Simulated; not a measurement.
# Co3TbGa2, PBE: a self-consistent calculation at fixed positions

Program: an electronic-structure code (development build), plane waves with its own PAW datasets. The cell is disordered. It was generated, and needn't be a real material.

## Input

Lengths are in Å, energies in eV and positions fractional. Keys for the starting density, mixing and convergence are left out.

```yaml
crystal:
  lattice:
    - [5.607532, 0.202921, -0.404214]
    - [0.98976, 7.692639, 1.24133]
    - [-0.629561, 0.119158, 6.815686]
  atoms:
    - { symbol: Co, position: [0.775428, 0.370282, 0.762236] }
    - { symbol: Co, position: [0.02934, 0.233247, 0.347081] }
    - { symbol: Co, position: [0.967276, 0.674121, 0.016259] }
    - { symbol: Tb, position: [0.383826, 0.034248, 0.953392] }
    - { symbol: Ga, position: [0.735079, 0.894026, 0.525104] }
    - { symbol: Ga, position: [0.535434, 0.564497, 0.289637] }
kpoints:
  mp_grid: { grid: [4, 3, 3], shift: [0.5, 0.5, 0.0] }
magnetization:
  spin_polarized: false
scf:
  occupations: { method: fermi_dirac }
  lower_state_search: "off"
hamiltonian:
  pseudopotentials: { kind: paw }
  xc: pbe
basis:
  ecutwfc: 420
```

## Result

- Free energy: -32868.4197 eV per cell, -5478.0700 eV per atom (its zero depends on the PAW datasets)
- Energy extrapolated to zero smearing: -32867.4695 eV per cell
- Valence electrons: 96
- k-points at the start of the run: 18
- Spin: not polarised

Electrons near each atom are the smooth valence density's integral over a sphere (radii in Å: Co 1.39, Tb 1.40, Ga 1.40). The spheres may overlap, only waves up to 11 Å⁻¹ are summed, and the values aren't ionic charges.

| Atom | Electrons |
|---|---|
| Co 1 | 15.78 |
| Co 2 | 15.77 |
| Co 3 | 15.80 |
| Tb 4 | 16.65 |
| Ga 5 | 11.45 |
| Ga 6 | 11.45 |

Long-wave Fourier components of the smooth valence density, as its integral over the cell times exp(-iG·r), in electrons:

| h k l | d, Å | Re | Im |
|---|---|---|---|
| 0 1 0 | 7.622 | -1.72 | -4.87 |
| 0 0 1 | 6.629 | 9.20 | -3.61 |
| 0 1 1 | 5.558 | 3.99 | 15.1 |
| 1 0 0 | 5.459 | 8.84 | 18.8 |
| 1 1 0 | 4.875 | -13.2 | -21.1 |
| 1 0 -1 | 4.677 | 12.3 | -10.8 |
| 0 1 -1 | 4.585 | -4.56 | 5.65 |
| 1 -1 0 | 4.101 | -3.91 | -8.71 |
| 1 1 -1 | 4.022 | -9.85 | 7.98 |
| 1 -1 -1 | 3.952 | -43.7 | -15.7 |
| 1 0 1 | 3.866 | -12.8 | -17.7 |
| 1 1 1 | 3.840 | -18.2 | 3.52 |
| 0 2 0 | 3.811 | -0.90 | -3.55 |
| 0 2 1 | 3.617 | -16.7 | -13.1 |

This state isn't known to be the ground state.
